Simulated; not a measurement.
# I4YClAg2, PBE: a self-consistent calculation at fixed positions

Program: an electronic-structure code (development build), plane waves with its own PAW datasets. The cell is a known structure type with other elements put in, then strained and with its atoms displaced. It was generated, and needn't be a real material.

## Input

Lengths are in Å, energies in eV and positions fractional. Keys for the starting density, mixing and convergence are left out.

```yaml
crystal:
  lattice:
    - [4.632137, 0.048323, -0.07578]
    - [0.048323, 4.696853, 0.012173]
    - [-0.174916, 0.028098, 10.694243]
  atoms:
    - { symbol: I, position: [0.509316, 0.983021, 0.83883] }
    - { symbol: I, position: [0.982889, 0.504767, 0.84988] }
    - { symbol: I, position: [0.518349, 0.997364, 0.166558] }
    - { symbol: I, position: [0.016573, 0.512623, 0.1592] }
    - { symbol: "Y", position: [0.985212, 0.004784, 0.998868] }
    - { symbol: Cl, position: [0.986347, 0.00284, 0.497981] }
    - { symbol: Ag, position: [0.549681, 0.512279, 0.726684] }
    - { symbol: Ag, position: [0.503105, 0.475942, 0.261043] }
kpoints:
  mp_grid: { grid: [4, 4, 2], shift: [0.0, 0.0, 0.0] }
magnetization:
  spin_polarized: false
scf:
  occupations: { method: fermi_dirac }
  lower_state_search: "off"
hamiltonian:
  pseudopotentials: { kind: paw }
  xc: pbe
basis:
  ecutwfc: 420
```

## Result

- Free energy: -50158.0023 eV per cell, -6269.7503 eV per atom (its zero depends on the PAW datasets)
- Energy extrapolated to zero smearing: -50157.9671 eV per cell
- Valence electrons: 124
- k-points at the start of the run: 20
- Spin: not polarised

Electrons near each atom are the smooth valence density's integral over a sphere (radii in Å: I 1.40, Y 1.40, Cl 1.28, Ag 1.40). The spheres may overlap, only waves up to 11 Å⁻¹ are summed, and the values aren't ionic charges.

| Atom | Electrons |
|---|---|
| I 1 | 15.40 |
| I 2 | 15.48 |
| I 3 | 15.42 |
| I 4 | 15.43 |
| Y 5 | 9.22 |
| Cl 6 | 6.10 |
| Ag 7 | 18.28 |
| Ag 8 | 18.35 |

Long-wave Fourier components of the smooth valence density, as its integral over the cell times exp(-iG·r), in electrons:

| h k l | d, Å | Re | Im |
|---|---|---|---|
| 0 0 1 | 10.690 | 34.3 | -0.97 |
| 0 0 2 | 5.345 | -41.1 | -1.17 |
| 0 1 0 | 4.696 | -18.1 | 1.62 |
| 1 0 0 | 4.630 | -17.5 | 8.69 |
| 0 1 1 | 4.309 | 0.09 | 1.55 |
| 1 0 -1 | 4.300 | 12.4 | 0.18 |
| 0 1 -1 | 4.290 | 7.89 | 1.38 |
| 1 0 1 | 4.198 | 0.40 | 1.37 |
| 0 0 3 | 3.563 | -35.0 | 4.07 |
| 1 0 -2 | 3.558 | 40.4 | -6.45 |
| 0 1 2 | 3.538 | 35.5 | 1.78 |
| 0 1 -2 | 3.518 | 35.0 | -2.41 |
| 1 0 2 | 3.444 | 38.4 | -2.10 |
| 1 1 0 | 3.332 | -8.09 | -0.98 |

This state isn't known to be the ground state.
